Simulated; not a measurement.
# Li2Al2, a composed functional: a self-consistent calculation at fixed positions

Program: an electronic-structure code (development build), plane waves with its own PAW datasets. The cell is a known structure type with other elements put in, at an estimated volume. It was generated, and needn't be a real material.

## Input

Lengths are in Å, energies in eV and positions fractional. Keys for the starting density, mixing and convergence are left out.

```yaml
crystal:
  lattice:
    - [1.631587, 2.825988, 0.0]
    - [-1.631587, 2.825988, 0.0]
    - [0.0, 0.0, 5.23727]
  atoms:
    - { symbol: Li, position: [0.6667, 0.6666, 0.381] }
    - { symbol: Li, position: [0.3334, 0.3333, 0.881] }
    - { symbol: Al, position: [0.6667, 0.6666, 0.0] }
    - { symbol: Al, position: [0.3334, 0.3333, 0.5] }
kpoints:
  mp_grid: { grid: [6, 6, 4], shift: [0.0, 0.0, 0.5] }
magnetization:
  spin_polarized: false
scf:
  occupations: { method: cold, width: 0.0506 }
  lower_state_search: "off"
hamiltonian:
  pseudopotentials: { kind: paw }
  xc: { exchange: { slater: 0.58, pbe: 0.42 }, correlation: lda }
basis:
  ecutwfc: 420
```

## Result

- Free energy: -1457.2908 eV per cell, -364.3227 eV per atom (its zero depends on the PAW datasets)
- Energy extrapolated to zero smearing: -1457.2898 eV per cell
- Valence electrons: 12
- k-points at the start of the run: 26
- Spin: not polarised

Electrons near each atom are the smooth valence density's integral over a sphere (radii in Å: Li 1.40, Al 1.40). The spheres may overlap, only waves up to 11 Å⁻¹ are summed, and the values aren't ionic charges.

| Atom | Electrons |
|---|---|
| Li 1 | 3.93 |
| Li 2 | 3.93 |
| Al 3 | 2.34 |
| Al 4 | 2.34 |

Long-wave Fourier components of the smooth valence density, as the integral over the cell of the density times exp(-iG·r), in electrons:

| h k l | d, Å | Re | Im |
|---|---|---|---|
| 0 1 0 | 2.826 | -2.14 | 0.00 |
| 1 0 0 | 2.826 | -2.14 | 0.00 |
| 1 1 0 | 2.826 | -2.14 | 0.00 |
| 0 0 2 | 2.619 | 0.68 | 3.36 |
| 0 1 1 | 2.487 | 1.93 | -1.89 |
| 0 1 -1 | 2.487 | -1.93 | -1.89 |
| 1 0 1 | 2.487 | 1.93 | -1.89 |
| 1 0 -1 | 2.487 | -1.93 | -1.89 |
| 1 1 1 | 2.487 | -1.93 | 1.89 |
| 1 1 -1 | 2.487 | 1.93 | 1.89 |
| 0 1 2 | 1.921 | 0.05 | -1.38 |
| 0 1 -2 | 1.921 | 0.05 | 1.38 |
| 1 0 2 | 1.921 | 0.05 | -1.38 |
| 1 0 -2 | 1.921 | 0.05 | 1.38 |

This state isn't known to be the ground state.
